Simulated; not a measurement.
# Bi2Mg2Ba, a composed functional: a self-consistent calculation at fixed positions

Program: an electronic-structure code (development build), plane waves with its own PAW datasets. The cell is strained, with displaced atoms. It was generated, and needn't be a real material.

## Input

Lengths are in Å, energies in eV and positions fractional. Keys for the starting density, mixing and convergence are left out.

```yaml
crystal:
  lattice:
    - [2.415003, 4.197931, -0.008681]
    - [-2.456112, 4.221665, 0.001432]
    - [-0.017104, -0.007079, 8.283241]
  atoms:
    - { symbol: Bi, position: [0.261225, 0.367937, 0.276847] }
    - { symbol: Bi, position: [0.719898, 0.592992, 0.740268] }
    - { symbol: Mg, position: [0.25574, 0.423634, 0.619297] }
    - { symbol: Mg, position: [0.761787, 0.667552, 0.379755] }
    - { symbol: Ba, position: [0.98865, 0.042315, 0.022936] }
kpoints:
  mp_grid: { grid: [4, 4, 2], shift: [0.0, 0.5, 0.0] }
magnetization:
  spin_polarized: false
scf:
  occupations: { method: fermi_dirac, width: 0.1415 }
  lower_state_search: "off"
hamiltonian:
  pseudopotentials: { kind: paw }
  xc: { exchange: r2scan, correlation: pbesol }
basis:
  ecutwfc: 500
```

## Result

- Free energy: -34684.7838 eV per cell, -6936.9568 eV per atom (its zero depends on the PAW datasets)
- Energy extrapolated to zero smearing: -34684.7816 eV per cell
- Valence electrons: 60
- k-points at the start of the run: 16
- Spin: not polarised

Electrons near each atom are the smooth valence density's integral over a sphere (radii in Å: Bi 1.40, Mg 1.40, Ba 1.40). The spheres may overlap, only waves up to 11 Å⁻¹ are summed, and the values aren't ionic charges.

| Atom | Electrons |
|---|---|
| Bi 1 | 13.21 |
| Bi 2 | 13.10 |
| Mg 3 | 8.97 |
| Mg 4 | 9.12 |
| Ba 5 | 7.36 |

Long-wave Fourier components of the smooth valence density, as the integral over the cell of the density times exp(-iG·r), in electrons:

| h k l | d, Å | Re | Im |
|---|---|---|---|
| 0 0 1 | 8.283 | -8.50 | -1.02 |
| 0 1 0 | 4.234 | -22.1 | -0.21 |
| 1 1 0 | 4.210 | -16.9 | 0.59 |
| 1 0 0 | 4.198 | 3.08 | 0.19 |
| 0 0 2 | 4.142 | -14.4 | 0.68 |
| 0 1 1 | 3.774 | 8.21 | -6.94 |
| 0 1 -1 | 3.766 | 19.8 | 1.69 |
| 1 1 -1 | 3.756 | 4.47 | -8.96 |
| 1 0 -1 | 3.752 | 13.6 | 3.92 |
| 1 1 1 | 3.750 | 22.5 | 0.51 |
| 1 0 1 | 3.738 | -4.18 | -0.99 |
| 0 1 2 | 2.965 | 6.74 | 1.37 |
| 0 1 -2 | 2.957 | 20.9 | -0.36 |
| 1 0 -2 | 2.955 | 15.4 | 0.07 |

This state isn't known to be the ground state.
